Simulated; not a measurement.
# Cd2Ge2Li4S8, r2SCAN: a self-consistent calculation at fixed positions

Program: an electronic-structure code (development build), plane waves with its own PAW datasets. The cell is a slab in vacuum. It was generated, and needn't be a real material.

## Input

Lengths are in Å, energies in eV and positions fractional. Keys for the starting density, mixing and convergence are left out.

```yaml
crystal:
  lattice:
    - [7.756132, 0.0, 0.0]
    - [-0.137485, 6.979827, 0.0]
    - [0.0, 0.0, 13.954603]
  atoms:
    - { symbol: Cd, position: [0.999256, 0.848976, 0.150343] }
    - { symbol: Cd, position: [0.497213, 0.138606, 0.382031] }
    - { symbol: Ge, position: [0.503835, 0.823465, 0.149566] }
    - { symbol: Ge, position: [0.001185, 0.169031, 0.379753] }
    - { symbol: Li, position: [0.75215, 0.667677, 0.383321] }
    - { symbol: Li, position: [0.743685, 0.32969, 0.150286] }
    - { symbol: Li, position: [0.243855, 0.662166, 0.383584] }
    - { symbol: Li, position: [0.252145, 0.334975, 0.154039] }
    - { symbol: S, position: [0.994489, 0.860851, 0.333876] }
    - { symbol: S, position: [0.502885, 0.128909, 0.102154] }
    - { symbol: S, position: [0.724284, 0.672967, 0.095101] }
    - { symbol: S, position: [0.770978, 0.321864, 0.325056] }
    - { symbol: S, position: [0.269404, 0.670097, 0.095289] }
    - { symbol: S, position: [0.223125, 0.326586, 0.327555] }
    - { symbol: S, position: [0.499333, 0.800101, 0.30873] }
    - { symbol: S, position: [0.001011, 0.185842, 0.079811] }
kpoints:
  mp_grid: { grid: [3, 3, 1], shift: [0.0, 0.0, 0.0] }
magnetization:
  spin_polarized: false
scf:
  occupations: { method: fermi_dirac }
  lower_state_search: "off"
hamiltonian:
  pseudopotentials: { kind: paw }
  xc: r2scan
basis:
  ecutwfc: 500
```

## Result

- Free energy: -33218.9001 eV per cell, -2076.1813 eV per atom (its zero depends on the PAW datasets)
- Energy extrapolated to zero smearing: -33218.7623 eV per cell
- Valence electrons: 128
- k-points at the start of the run: 5
- Spin: not polarised

Electrons near each atom are the smooth valence density's integral over a sphere (radii in Å: Cd 1.40, Ge 1.40, Li 1.40, S 1.32). The spheres may overlap, only waves up to 11 Å⁻¹ are summed, and the values aren't ionic charges.

| Atom | Electrons |
|---|---|
| Cd 1 | 18.70 |
| Cd 2 | 18.58 |
| Ge 3 | 13.39 |
| Ge 4 | 13.19 |
| Li 5 | 2.65 |
| Li 6 | 2.78 |
| Li 7 | 2.62 |
| Li 8 | 2.77 |
| S 9 | 5.38 |
| S 10 | 5.27 |
| S 11 | 5.37 |
| S 12 | 5.35 |
| S 13 | 5.32 |
| S 14 | 5.41 |
| S 15 | 5.42 |
| S 16 | 5.14 |

Long-wave Fourier components of the smooth valence density, as the integral over the cell of the density times exp(-iG·r), in electrons:

| h k l | d, Å | Re | Im |
|---|---|---|---|
| 0 0 1 | 13.955 | 3.69 | -91.4 |
| 1 0 0 | 7.755 | 0.30 | 0.21 |
| 0 1 0 | 6.980 | 30.3 | 1.19 |
| 0 0 2 | 6.977 | -12.9 | -0.72 |
| 1 0 1 | 6.778 | 4.99 | 0.05 |
| 1 0 -1 | 6.778 | 4.53 | 1.06 |
| 0 1 1 | 6.242 | 1.26 | 6.44 |
| 0 1 -1 | 6.242 | -6.44 | 50.0 |
| 1 -1 0 | 5.239 | 0.34 | -1.40 |
| 1 0 2 | 5.187 | -0.53 | -6.29 |
| 1 0 -2 | 5.187 | -1.96 | 5.82 |
| 1 1 0 | 5.138 | -0.90 | 2.27 |
| 0 1 2 | 4.935 | 37.1 | -6.55 |
| 0 1 -2 | 4.935 | -42.3 | -9.95 |

This state isn't known to be the ground state.
